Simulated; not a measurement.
# Ru2TbC2, a composed functional: a self-consistent calculation at fixed positions

Program: an electronic-structure code (development build), plane waves with its own PAW datasets. The cell is a known structure type with other elements put in, then strained and with its atoms displaced. It was generated, and needn't be a real material.

## Input

Lengths are in Å, energies in eV and positions fractional. Keys for the starting density, mixing and convergence are left out.

```yaml
crystal:
  lattice:
    - [-0.006367, 3.891888, -0.002957]
    - [3.900955, -0.006367, -0.001435]
    - [1.948949, 1.946169, -4.477555]
  atoms:
    - { symbol: Ru, position: [0.734302, 0.272474, 0.504714] }
    - { symbol: Ru, position: [0.221875, 0.81099, 0.473158] }
    - { symbol: Tb, position: [0.076117, 0.950803, 0.008096] }
    - { symbol: C, position: [0.360458, 0.349984, 0.289006] }
    - { symbol: C, position: [0.661637, 0.630107, 0.762621] }
kpoints:
  mp_grid: { grid: [5, 5, 4], shift: [0.0, 0.0, 0.5] }
magnetization:
  spin_polarized: false
scf:
  occupations: { method: methfessel_paxton, width: 0.0448 }
  lower_state_search: "off"
hamiltonian:
  pseudopotentials: { kind: paw }
  xc: { exchange: pbe, correlation: pbe }
basis:
  ecutwfc: 420
```

## Result

- Free energy: -22195.6499 eV per cell, -4439.1300 eV per atom (its zero depends on the PAW datasets)
- Energy extrapolated to zero smearing: -22195.6501 eV per cell
- Valence electrons: 59
- k-points at the start of the run: 50
- Spin: not polarised

Electrons near each atom are the smooth valence density's integral over a sphere (radii in Å: Ru 1.40, Tb 1.40, C 1.06). The spheres may overlap, only waves up to 11 Å⁻¹ are summed, and the values aren't ionic charges.

| Atom | Electrons |
|---|---|
| Ru 1 | 15.46 |
| Ru 2 | 15.68 |
| Tb 3 | 17.09 |
| C 4 | 3.76 |
| C 5 | 3.53 |

Long-wave Fourier components of the smooth valence density, as its integral over the cell times exp(-iG·r), in electrons:

| h k l | d, Å | Re | Im |
|---|---|---|---|
| 0 0 1 | 4.475 | -10.7 | -2.42 |
| 0 1 1 | 3.577 | 8.38 | 3.87 |
| 0 1 0 | 3.575 | 11.7 | 3.14 |
| 1 0 1 | 3.571 | 4.32 | -6.41 |
| 1 0 0 | 3.567 | 9.35 | -5.74 |
| 1 -1 0 | 2.760 | -4.38 | -15.3 |
| 1 1 1 | 2.751 | -3.11 | -2.10 |
| 0 1 2 | 2.371 | 10.5 | 1.42 |
| 1 0 2 | 2.370 | 13.3 | -4.99 |
| 0 1 -1 | 2.369 | 8.30 | 4.93 |
| 1 0 -1 | 2.366 | 12.2 | -3.48 |
| 1 -1 1 | 2.350 | 18.8 | -0.44 |
| 1 -1 -1 | 2.348 | 20.3 | -1.42 |
| 1 1 2 | 2.345 | 23.8 | -2.40 |

This state isn't known to be the ground state.
